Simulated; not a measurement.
# Sc2Ga2Ni4, a composed functional: a self-consistent calculation at fixed positions

Program: an electronic-structure code (development build), plane waves with its own PAW datasets. The cell is a slab in vacuum. It was generated, and needn't be a real material.

## Input

Lengths are in Å, energies in eV and positions fractional. Keys for the starting density, mixing and convergence are left out.

```yaml
crystal:
  lattice:
    - [4.240363, 0.0, 0.0]
    - [2.087186, -3.620923, 0.0]
    - [0.0, 0.0, 23.27844453]
  atoms:
    - { symbol: Sc, position: [0.621108, 0.678714, 0.39943247] }
    - { symbol: Sc, position: [0.051638, 0.898908, 0.5490834] }
    - { symbol: Ga, position: [0.241465, 0.335136, 0.47633651] }
    - { symbol: Ga, position: [0.60185, 0.646309, 0.63485533] }
    - { symbol: Ni, position: [0.332949, 0.301679, 0.36514467] }
    - { symbol: Ni, position: [0.621134, 0.678295, 0.51301338] }
    - { symbol: Ni, position: [0.891357, 0.02299, 0.4394582] }
    - { symbol: Ni, position: [0.307412, 0.284451, 0.59811187] }
kpoints:
  mp_grid: { grid: [5, 5, 1], shift: [0.5, 0.0, 0.0] }
magnetization:
  spin_polarized: false
scf:
  occupations: { method: cold, width: 0.039 }
  lower_state_search: "off"
hamiltonian:
  pseudopotentials: { kind: paw }
  xc: { exchange: { b88: 0.15, pbe: 0.85 }, correlation: pbe }
efield:
  axis: 3
  dipole_correction: true
  amplitude: 0.175
basis:
  ecutwfc: 420
```

## Result

- Free energy: -35205.5044 eV per cell, -4400.6881 eV per atom (its zero depends on the PAW datasets)
- Energy extrapolated to zero smearing: -35205.5045 eV per cell
- Valence electrons: 120
- k-points at the start of the run: 13
- Spin: not polarised

Electrons near each atom are the smooth valence density's integral over a sphere (radii in Å: Sc 1.40, Ga 1.40, Ni 1.38). The spheres may overlap, only waves up to 11 Å⁻¹ are summed, and the values aren't ionic charges.

| Atom | Electrons |
|---|---|
| Sc 1 | 9.83 |
| Sc 2 | 9.91 |
| Ga 3 | 12.37 |
| Ga 4 | 11.84 |
| Ni 5 | 17.49 |
| Ni 6 | 17.84 |
| Ni 7 | 17.80 |
| Ni 8 | 17.58 |

Long-wave Fourier components of the smooth valence density, as the integral over the cell of the density times exp(-iG·r), in electrons:

| h k l | d, Å | Re | Im |
|---|---|---|---|
| 0 0 1 | 23.278 | -101 | -3.64 |
| 0 0 2 | 11.639 | 56.1 | 5.28 |
| 0 0 3 | 7.760 | -8.71 | -4.51 |
| 0 0 4 | 5.820 | -18.6 | 2.81 |
| 0 0 5 | 4.656 | 18.9 | -2.24 |
| 0 0 6 | 3.880 | -2.06 | 3.73 |
| 1 0 0 | 3.674 | -17.5 | -8.51 |
| 1 1 0 | 3.645 | -18.0 | 2.71 |
| 1 0 1 | 3.629 | 10.4 | 1.58 |
| 1 0 -1 | 3.629 | 12.6 | 8.53 |
| 0 1 0 | 3.621 | -7.90 | -7.05 |
| 1 1 1 | 3.601 | 24.0 | -1.62 |
| 1 1 -1 | 3.601 | 2.22 | -1.36 |
| 0 1 1 | 3.578 | -4.18 | -0.82 |

This state isn't known to be the ground state. Spin polarisation was switched off, and a magnetic state may lie much lower.
